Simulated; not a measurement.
# Se8Sr4Ge2, PBE: a self-consistent calculation at fixed positions

Program: an electronic-structure code (development build), plane waves with its own PAW datasets. The cell is strained, with displaced atoms. It was generated, and needn't be a real material.

## Input

Lengths are in Å, energies in eV and positions fractional. Keys for the starting density, mixing and convergence are left out.

```yaml
crystal:
  lattice:
    - [-10.389445, -0.010392, -0.122937]
    - [0.03897, -5.190298, 3.65324]
    - [0.049623, 5.191074, 3.654343]
  atoms:
    - { symbol: Se, position: [0.438543, 0.136865, 0.575224] }
    - { symbol: Se, position: [0.566622, 0.569004, 0.126777] }
    - { symbol: Se, position: [0.065494, 0.146227, 0.57939] }
    - { symbol: Se, position: [0.945121, 0.575362, 0.15017] }
    - { symbol: Sr, position: [0.754254, 0.368067, 0.742867] }
    - { symbol: Sr, position: [0.248659, 0.757559, 0.372751] }
    - { symbol: Se, position: [0.754496, 0.839744, 0.702408] }
    - { symbol: Se, position: [0.244478, 0.688178, 0.828999] }
    - { symbol: Ge, position: [0.74809, 0.762504, 0.302509] }
    - { symbol: Ge, position: [0.239818, 0.299821, 0.773855] }
    - { symbol: Se, position: [0.749899, 0.10891, 0.272549] }
    - { symbol: Se, position: [0.247295, 0.261632, 0.10162] }
    - { symbol: Sr, position: [0.998536, 0.00328, 0.003248] }
    - { symbol: Sr, position: [0.505436, 0.000434, 0.001065] }
kpoints:
  mp_grid: { grid: [2, 3, 3], shift: [0.5, 0.5, 0.0] }
magnetization:
  spin_polarized: false
scf:
  occupations: { method: fermi_dirac }
  lower_state_search: "off"
hamiltonian:
  pseudopotentials: { kind: paw }
  xc: pbe
basis:
  ecutwfc: 420
```

## Result

- Free energy: -66536.8849 eV per cell, -4752.6346 eV per atom (its zero depends on the PAW datasets)
- Energy extrapolated to zero smearing: -66536.8849 eV per cell
- Valence electrons: 196
- k-points at the start of the run: 9
- Spin: not polarised

Electrons near each atom are the smooth valence density's integral over a sphere (radii in Å: Se 1.40, Sr 1.40, Ge 1.40). The spheres may overlap, only waves up to 11 Å⁻¹ are summed, and the values aren't ionic charges.

| Atom | Electrons |
|---|---|
| Se 1 | 15.03 |
| Se 2 | 15.09 |
| Se 3 | 15.19 |
| Se 4 | 15.03 |
| Sr 5 | 8.03 |
| Sr 6 | 8.01 |
| Se 7 | 15.10 |
| Se 8 | 15.11 |
| Ge 9 | 13.22 |
| Ge 10 | 13.44 |
| Se 11 | 15.23 |
| Se 12 | 15.29 |
| Sr 13 | 8.04 |
| Sr 14 | 8.02 |

Long-wave Fourier components of the smooth valence density, as the integral over the cell of the density times exp(-iG·r), in electrons:

| h k l | d, Å | Re | Im |
|---|---|---|---|
| 1 0 0 | 10.387 | 2.51 | -0.08 |
| 0 0 1 | 5.975 | 12.8 | -2.35 |
| 0 1 0 | 5.974 | 12.4 | -5.26 |
| 1 0 -1 | 5.226 | -28.6 | -8.50 |
| 1 -1 0 | 5.221 | 26.5 | 8.33 |
| 2 0 0 | 5.194 | -39.9 | -4.54 |
| 0 1 -1 | 5.191 | -38.0 | -0.61 |
| 1 1 0 | 5.138 | -28.8 | 7.83 |
| 1 0 1 | 5.134 | 27.6 | -7.86 |
| 1 1 -1 | 4.647 | 1.69 | 0.19 |
| 1 -1 1 | 4.639 | -0.90 | 2.17 |
| 2 0 -1 | 3.961 | 2.97 | 8.17 |
| 2 -1 0 | 3.956 | 3.53 | 11.9 |
| 2 1 0 | 3.884 | 0.70 | -7.56 |

This state isn't known to be the ground state.
